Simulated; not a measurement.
# Al2H6, r2SCAN: a self-consistent calculation at fixed positions

Program: an electronic-structure code (development build), plane waves with its own PAW datasets. The cell matches entry 4343802 of the Crystallography Open Database, at 0.971 times its volume per atom.

## Input

Lengths are in Å, energies in eV and positions fractional. Keys for the starting density, mixing and convergence are left out.

```yaml
crystal:
  lattice:
    - [2.19341827, 1.26636998, 3.8857695]
    - [-2.19341827, 1.26636998, 3.8857695]
    - [0.0, -2.53273996, 3.8857695]
  atoms:
    - { symbol: Al, position: [0.0, 0.0, 0.0] }
    - { symbol: Al, position: [0.5, 0.5, 0.5] }
    - { symbol: H, position: [0.878, 0.622, 0.25] }
    - { symbol: H, position: [0.25, 0.878, 0.622] }
    - { symbol: H, position: [0.622, 0.25, 0.878] }
    - { symbol: H, position: [0.122, 0.378, 0.75] }
    - { symbol: H, position: [0.75, 0.122, 0.378] }
    - { symbol: H, position: [0.378, 0.75, 0.122] }
kpoints:
  mp_grid: { grid: [5, 5, 5], shift: [0.0, 0.0, 0.0] }
magnetization:
  spin_polarized: false
scf:
  occupations: { method: cold, width: 0.0104 }
  lower_state_search: "off"
hamiltonian:
  pseudopotentials: { kind: paw }
  xc: r2scan
basis:
  ecutwfc: 500
```

## Result

- Free energy: -1177.0315 eV per cell, -147.1289 eV per atom (its zero depends on the PAW datasets)
- Energy extrapolated to zero smearing: -1177.0315 eV per cell
- Valence electrons: 12
- k-points at the start of the run: 19
- Spin: not polarised

Electrons near each atom are the smooth valence density's integral over a sphere (radii in Å: Al 1.40, H 0.66). The spheres may overlap, only waves up to 11 Å⁻¹ are summed, and the values aren't ionic charges.

| Atom | Electrons |
|---|---|
| Al 1 | 2.55 |
| Al 2 | 2.55 |
| H 3 | 0.77 |
| H 4 | 0.77 |
| H 5 | 0.77 |
| H 6 | 0.77 |
| H 7 | 0.77 |
| H 8 | 0.77 |

Long-wave Fourier components of the smooth valence density, as its integral over the cell times exp(-iG·r), in electrons:

| h k l | d, Å | Re | Im |
|---|---|---|---|
| 0 1 1 | 3.183 | 1.75 | 0.00 |
| 1 0 1 | 3.183 | 1.75 | 0.00 |
| 1 1 0 | 3.183 | 1.75 | 0.00 |
| 1 1 2 | 2.312 | -0.52 | 0.00 |
| 1 2 1 | 2.312 | -0.52 | 0.00 |
| 2 1 1 | 2.312 | -0.52 | 0.00 |
| 0 1 -1 | 2.193 | -1.73 | 0.00 |
| 1 0 -1 | 2.193 | -1.73 | 0.00 |
| 1 -1 0 | 2.193 | -1.73 | 0.00 |
| 2 2 2 | 1.943 | -3.27 | 0.00 |
| 0 1 2 | 1.910 | 2.38 | 0.00 |
| 0 2 1 | 1.910 | -2.38 | 0.00 |
| 1 0 2 | 1.910 | -2.38 | 0.00 |
| 1 2 0 | 1.910 | 2.38 | 0.00 |

This state isn't known to be the ground state.
